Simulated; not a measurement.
# Ta2O6Ag2, PBE: a self-consistent calculation at fixed positions

Program: an electronic-structure code (development build), plane waves with its own PAW datasets. The cell matches entry 8103400 of the Crystallography Open Database, at 1.031 times its volume per atom.

## Input

Lengths are in Å, energies in eV and positions fractional. Keys for the starting density, mixing and convergence are left out.

```yaml
crystal:
  lattice:
    - [5.584103, 0.0, 0.0]
    - [-2.792052, 4.83598, 0.0]
    - [0.0, -3.223984, 4.618287]
  atoms:
    - { symbol: Ta, position: [0.0, 0.0, 0.0] }
    - { symbol: Ta, position: [0.5, 1.0, 0.5] }
    - { symbol: O, position: [0.8108, 0.5117, 0.753] }
    - { symbol: O, position: [0.2413, 0.0521, 0.753] }
    - { symbol: O, position: [0.7009, 0.9422, 0.753] }
    - { symbol: O, position: [0.7413, 0.9422, 0.253] }
    - { symbol: O, position: [0.2009, 0.5117, 0.253] }
    - { symbol: O, position: [0.3108, 0.0521, 0.253] }
    - { symbol: Ag, position: [0.2492, 0.4984, 0.7476] }
    - { symbol: Ag, position: [0.7492, 0.4984, 0.2476] }
kpoints:
  mp_grid: { grid: [4, 5, 4], shift: [0.0, 0.0, 0.5] }
magnetization:
  spin_polarized: false
scf:
  occupations: { method: fermi_dirac }
  lower_state_search: "off"
hamiltonian:
  pseudopotentials: { kind: paw }
  xc: pbe
basis:
  ecutwfc: 420
```

## Result

- Free energy: -38455.1151 eV per cell, -3845.5115 eV per atom (its zero depends on the PAW datasets)
- Energy extrapolated to zero smearing: -38455.1151 eV per cell
- Valence electrons: 100
- k-points at the start of the run: 40
- Spin: not polarised

Electrons near each atom are the smooth valence density's integral over a sphere (radii in Å: Ta 1.40, O 0.95, Ag 1.40). The spheres may overlap, only waves up to 11 Å⁻¹ are summed, and the values aren't ionic charges.

| Atom | Electrons |
|---|---|
| Ta 1 | 11.72 |
| Ta 2 | 11.72 |
| O 3 | 5.75 |
| O 4 | 5.75 |
| O 5 | 5.75 |
| O 6 | 5.75 |
| O 7 | 5.75 |
| O 8 | 5.75 |
| Ag 9 | 17.83 |
| Ag 10 | 17.83 |

Long-wave Fourier components of the smooth valence density, as its integral over the cell times exp(-iG·r), in electrons:

| h k l | d, Å | Re | Im |
|---|---|---|---|
| 0 1 0 | 3.965 | -4.10 | 0.83 |
| 1 0 -1 | 3.965 | -4.10 | -0.83 |
| 1 -1 1 | 3.965 | -4.10 | 0.83 |
| 0 1 -2 | 2.816 | 28.4 | -1.75 |
| 1 0 1 | 2.816 | 28.4 | 1.75 |
| 1 -1 -1 | 2.816 | 28.4 | -1.75 |
| 1 1 -1 | 2.792 | 26.3 | 0.00 |
| 1 -2 1 | 2.792 | 26.3 | 0.00 |
| 2 -1 0 | 2.792 | 26.3 | 0.00 |
| 1 1 0 | 2.389 | -9.78 | 0.20 |
| 1 1 -2 | 2.389 | 9.78 | 0.20 |
| 1 -2 0 | 2.389 | 9.78 | 0.20 |
| 1 -2 2 | 2.389 | -9.78 | 0.20 |
| 2 -1 -1 | 2.389 | -9.78 | -0.20 |

This state isn't known to be the ground state.
